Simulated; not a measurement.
# Si2Li2SnGa, r2SCAN: a self-consistent calculation at fixed positions

Program: an electronic-structure code (development build), plane waves with its own PAW datasets. The cell is a crystal's, with a point defect. It was generated, and needn't be a real material.

## Input

Lengths are in Å, energies in eV and positions fractional. Keys for the starting density, mixing and convergence are left out.

```yaml
crystal:
  lattice:
    - [-3.192815, -0.032688, 3.298717]
    - [3.043345, 0.212236, 3.149248]
    - [0.244924, 6.222215, 0.179549]
  atoms:
    - { symbol: Si, position: [0.022251, 0.017503, 0.50659] }
    - { symbol: Si, position: [0.518581, 0.437318, 0.965358] }
    - { symbol: Li, position: [0.951288, 0.995587, 0.971562] }
    - { symbol: Li, position: [0.483371, 0.495318, 0.442247] }
    - { symbol: Sn, position: [0.996682, 0.541044, 0.206863] }
    - { symbol: Ga, position: [0.524942, 0.087859, 0.74146] }
kpoints:
  mp_grid: { grid: [4, 4, 3], shift: [0.0, 0.5, 0.5] }
magnetization:
  spin_polarized: false
scf:
  occupations: { method: methfessel_paxton, width: 0.0173 }
  lower_state_search: "off"
hamiltonian:
  pseudopotentials: { kind: paw }
  xc: r2scan
basis:
  ecutwfc: 500
```

## Result

- Free energy: -11515.6847 eV per cell, -1919.2808 eV per atom (its zero depends on the PAW datasets)
- Energy extrapolated to zero smearing: -11515.6845 eV per cell
- Valence electrons: 41
- k-points at the start of the run: 24
- Spin: not polarised

Electrons near each atom are the smooth valence density's integral over a sphere (radii in Å: Si 1.40, Li 1.40, Sn 1.40, Ga 1.40). The spheres may overlap, only waves up to 11 Å⁻¹ are summed, and the values aren't ionic charges.

| Atom | Electrons |
|---|---|
| Si 1 | 2.96 |
| Si 2 | 3.25 |
| Li 3 | 2.90 |
| Li 4 | 2.67 |
| Sn 5 | 12.37 |
| Ga 6 | 12.18 |

Long-wave Fourier components of the smooth valence density, as its integral over the cell times exp(-iG·r), in electrons:

| h k l | d, Å | Re | Im |
|---|---|---|---|
| 0 0 1 | 6.200 | 2.69 | 0.46 |
| 1 0 0 | 4.588 | -0.08 | 2.33 |
| 0 1 0 | 4.362 | -0.87 | -4.02 |
| 0 1 1 | 3.742 | 5.48 | 19.0 |
| 1 0 -1 | 3.718 | 5.13 | 19.7 |
| 1 0 1 | 3.658 | 1.94 | -17.0 |
| 0 1 -1 | 3.415 | -9.17 | -16.8 |
| 1 1 0 | 3.217 | -9.49 | 9.19 |
| 1 -1 0 | 3.108 | -10.9 | -5.87 |
| 0 0 2 | 3.100 | -11.1 | -3.08 |
| 1 1 1 | 2.928 | -5.78 | 1.67 |
| 1 -1 -1 | 2.873 | -3.05 | 0.57 |
| 1 1 -1 | 2.788 | 2.37 | 0.53 |
| 1 -1 1 | 2.693 | -0.22 | -1.51 |

This state isn't known to be the ground state.
